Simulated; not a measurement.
# V4, a composed functional +U: a self-consistent calculation at fixed positions

Program: an electronic-structure code (development build), plane waves with its own PAW datasets. The cell is a known structure type with other elements put in, at an estimated volume. It was generated, and needn't be a real material.

## Input

Lengths are in Å, energies in eV and positions fractional. Keys for the starting density, mixing and convergence are left out.

```yaml
crystal:
  lattice:
    - [1.386361, 2.401245, 0.0]
    - [-1.386361, 2.401245, 0.0]
    - [0.0, 0.0, 9.010836]
  atoms:
    - { symbol: V, position: [0.33333, 0.33334, 0.125], spin: 2.0 }
    - { symbol: V, position: [0.33333, 0.33334, 0.625], spin: 2.0 }
    - { symbol: V, position: [0.66666, 0.66667, 0.375], spin: 2.0 }
    - { symbol: V, position: [0.66666, 0.66667, 0.875], spin: 2.0 }
kpoints:
  mp_grid: { grid: [7, 7, 2], shift: [0.0, 0.0, 0.5] }
magnetization:
  spin_polarized: true
scf:
  occupations: { method: fermi_dirac }
hamiltonian:
  pseudopotentials: { kind: paw }
  xc: { exchange: { rpbe: 0.16, pbe: 0.84 }, correlation: lda }
  hubbard: { projectors: atomic, sites: [{ species: V, l: d, u_eff: 5.0 }] }
basis:
  ecutwfc: 420
```

## Result

- Free energy: -11731.3426 eV per cell, -2932.8357 eV per atom (its zero depends on the PAW datasets)
- Energy extrapolated to zero smearing: -11731.3183 eV per cell
- Valence electrons: 52
- k-points at the start of the run: 49 (the crystal's symmetry wasn't imposed)
- Spin: collinear
- Total spin moment of the cell: about 0.1 μB

Electrons near each atom are the smooth valence density's integral over a sphere (radii in Å: V 1.40). The spheres may overlap, only waves up to 11 Å⁻¹ are summed, and the values aren't ionic charges. The spin moments are the program's own, from other spheres that don't overlap.

| Atom | Electrons | Spin moment, μB |
|---|---|---|
| V 1 | 12.35 | -3.10 |
| V 2 | 12.34 | -3.07 |
| V 3 | 12.34 | 3.07 |
| V 4 | 12.39 | 3.20 |

Long-wave Fourier components of the smooth valence density, as its integral over the cell times exp(-iG·r), in electrons:

| h k l | d, Å | Re | Im |
|---|---|---|---|
| 0 1 0 | 2.401 | -14.2 | 0.03 |
| 1 0 0 | 2.401 | -14.2 | 0.03 |
| 1 1 0 | 2.401 | -14.2 | -0.03 |
| 0 1 1 | 2.320 | -0.04 | 0.01 |
| 0 1 -1 | 2.320 | 0.01 | 0.04 |
| 1 0 1 | 2.320 | -0.04 | 0.01 |
| 1 0 -1 | 2.320 | 0.01 | 0.04 |
| 1 1 1 | 2.320 | 0.01 | -0.04 |
| 1 1 -1 | 2.320 | -0.04 | -0.01 |
| 0 0 4 | 2.253 | -26.1 | -0.01 |
| 0 1 2 | 2.119 | -21.7 | -0.01 |
| 0 1 -2 | 2.119 | 21.6 | 0.01 |
| 1 0 2 | 2.119 | -21.7 | -0.01 |
| 1 0 -2 | 2.119 | 21.6 | 0.01 |

This state isn't known to be the ground state.
